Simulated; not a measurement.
# Tm2Ir4, r2SCAN: a self-consistent calculation at fixed positions

Program: an electronic-structure code (development build), plane waves with its own PAW datasets. The cell matches entry 1523513 of the Crystallography Open Database, at 1.008 times its volume per atom.

## Input

Lengths are in Å, energies in eV and positions fractional. Keys for the starting density, mixing and convergence are left out.

```yaml
crystal:
  lattice:
    - [0.0, 3.748481, 3.748481]
    - [3.748481, 0.0, 3.748481]
    - [3.748481, 3.748481, 0.0]
  atoms:
    - { symbol: Tm, position: [0.0, 0.0, 0.0], spin: 2.0 }
    - { symbol: Tm, position: [0.25, 0.25, 0.25], spin: 2.0 }
    - { symbol: Ir, position: [0.625, 0.625, 0.625], spin: 1.0 }
    - { symbol: Ir, position: [0.125, 0.625, 0.625], spin: 1.0 }
    - { symbol: Ir, position: [0.625, 0.625, 0.125], spin: 1.0 }
    - { symbol: Ir, position: [0.625, 0.125, 0.625], spin: 1.0 }
kpoints:
  mp_grid: { grid: [4, 4, 4], shift: [0.0, 0.0, 0.0] }
magnetization:
  spin_polarized: true
  magnetic_field: -4.66
scf:
  occupations: { method: methfessel_paxton, width: 0.042 }
hamiltonian:
  pseudopotentials: { kind: paw }
  xc: r2scan
basis:
  ecutwfc: 500
```

## Result

- Free energy: -73645.4935 eV per cell, -12274.2489 eV per atom (its zero depends on the PAW datasets)
- Energy extrapolated to zero smearing: -73645.4935 eV per cell
- Valence electrons: 114
- k-points at the start of the run: 36 (the crystal's symmetry wasn't imposed)
- Spin: collinear
- Total spin moment of the cell: about -3.1 μB

Electrons near each atom are the smooth valence density's integral over a sphere (radii in Å: Tm 1.40, Ir 1.40). The spheres may overlap, only waves up to 11 Å⁻¹ are summed, and the values aren't ionic charges. The spin moments are the program's own, from other spheres that don't overlap.

| Atom | Electrons | Spin moment, μB |
|---|---|---|
| Tm 1 | 20.88 | -1.73 |
| Tm 2 | 20.88 | -1.73 |
| Ir 3 | 16.28 | 0.08 |
| Ir 4 | 16.28 | 0.08 |
| Ir 5 | 16.28 | 0.08 |
| Ir 6 | 16.28 | 0.08 |

Long-wave Fourier components of the smooth valence density, as its integral over the cell times exp(-iG·r), in electrons:

| h k l | d, Å | Re | Im |
|---|---|---|---|
| 0 0 1 | 4.328 | 0.19 | -0.19 |
| 0 1 0 | 4.328 | 0.19 | -0.19 |
| 1 0 0 | 4.328 | 0.19 | -0.19 |
| 1 1 1 | 4.328 | 0.19 | 0.19 |
| 0 1 -1 | 2.651 | 28.8 | 0.00 |
| 1 0 -1 | 2.651 | 28.8 | 0.00 |
| 1 1 2 | 2.651 | 28.8 | 0.00 |
| 1 2 1 | 2.651 | 28.8 | 0.00 |
| 1 -1 0 | 2.651 | 28.8 | 0.00 |
| 2 1 1 | 2.651 | 28.8 | 0.00 |
| 0 1 2 | 2.260 | 22.8 | 22.8 |
| 0 2 1 | 2.260 | 22.8 | 22.8 |
| 1 0 2 | 2.260 | 22.8 | 22.8 |
| 1 1 -1 | 2.260 | 22.8 | -22.8 |

This state isn't known to be the ground state. An open f shell has many self-consistent states, and a run often ends in a higher one.
